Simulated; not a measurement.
# Ca2P2F8, a composed functional: a self-consistent calculation at fixed positions

Program: an electronic-structure code (development build), plane waves with its own PAW datasets. The cell is a known structure type with other elements put in, then strained and with its atoms displaced. It was generated, and needn't be a real material.

## Input

Lengths are in Å, energies in eV and positions fractional. Keys for the starting density, mixing and convergence are left out.

```yaml
crystal:
  lattice:
    - [0.143436, 5.421611, 0.225016]
    - [5.481798, 0.143436, -0.013755]
    - [2.825817, 2.566589, -4.905181]
  atoms:
    - { symbol: Ca, position: [0.276563, 0.29908, 0.463128] }
    - { symbol: Ca, position: [0.734727, 0.744761, 0.506476] }
    - { symbol: P, position: [0.499641, 0.980355, 0.045851] }
    - { symbol: P, position: [0.013491, 0.496073, 0.993668] }
    - { symbol: F, position: [0.791122, 0.317522, 0.744302] }
    - { symbol: F, position: [0.345825, 0.447261, 0.719995] }
    - { symbol: F, position: [0.464986, 0.953059, 0.72396] }
    - { symbol: F, position: [0.915767, 0.802092, 0.729968] }
    - { symbol: F, position: [0.715484, 0.51862, 0.276025] }
    - { symbol: F, position: [0.202551, 0.683714, 0.267649] }
    - { symbol: F, position: [0.060531, 0.189799, 0.25171] }
    - { symbol: F, position: [0.555672, 0.056421, 0.260384] }
kpoints:
  mp_grid: { grid: [4, 4, 4], shift: [0.5, 0.0, 0.5] }
magnetization:
  spin_polarized: false
scf:
  occupations: { method: fermi_dirac }
  lower_state_search: "off"
hamiltonian:
  pseudopotentials: { kind: paw }
  xc: { exchange: r2scan, correlation: pbesol }
basis:
  ecutwfc: 500
```

## Result

- Free energy: -11670.1882 eV per cell, -972.5157 eV per atom (its zero depends on the PAW datasets)
- Energy extrapolated to zero smearing: -11670.0522 eV per cell
- Valence electrons: 86
- k-points at the start of the run: 32
- Spin: not polarised

Electrons near each atom are the smooth valence density's integral over a sphere (radii in Å: Ca 1.40, P 1.39, F 0.96). The spheres may overlap, only waves up to 11 Å⁻¹ are summed, and the values aren't ionic charges.

| Atom | Electrons |
|---|---|
| Ca 1 | 8.67 |
| Ca 2 | 8.73 |
| P 3 | 5.04 |
| P 4 | 4.86 |
| F 5 | 6.76 |
| F 6 | 6.78 |
| F 7 | 6.77 |
| F 8 | 6.78 |
| F 9 | 6.79 |
| F 10 | 6.82 |
| F 11 | 6.81 |
| F 12 | 6.86 |

Long-wave Fourier components of the smooth valence density, as its integral over the cell times exp(-iG·r), in electrons:

| h k l | d, Å | Re | Im |
|---|---|---|---|
| 0 0 1 | 4.997 | -14.3 | -1.96 |
| 1 0 0 | 4.930 | -4.31 | 2.57 |
| 0 1 1 | 4.820 | -0.19 | -1.64 |
| 0 1 0 | 4.785 | -3.68 | -0.83 |
| 1 0 1 | 4.592 | -1.56 | -2.37 |
| 1 1 1 | 3.951 | -0.54 | -2.20 |
| 1 -1 0 | 3.747 | -0.04 | 0.34 |
| 1 1 0 | 3.187 | -14.4 | 2.55 |
| 1 -1 -1 | 3.096 | -14.9 | -2.39 |
| 1 1 2 | 3.019 | -12.1 | 1.53 |
| 1 0 -1 | 2.949 | 6.62 | 1.68 |
| 1 -1 1 | 2.909 | -12.8 | 1.88 |
| 0 1 2 | 2.857 | 1.49 | -0.77 |
| 0 1 -1 | 2.836 | 5.09 | -1.01 |

This state isn't known to be the ground state.
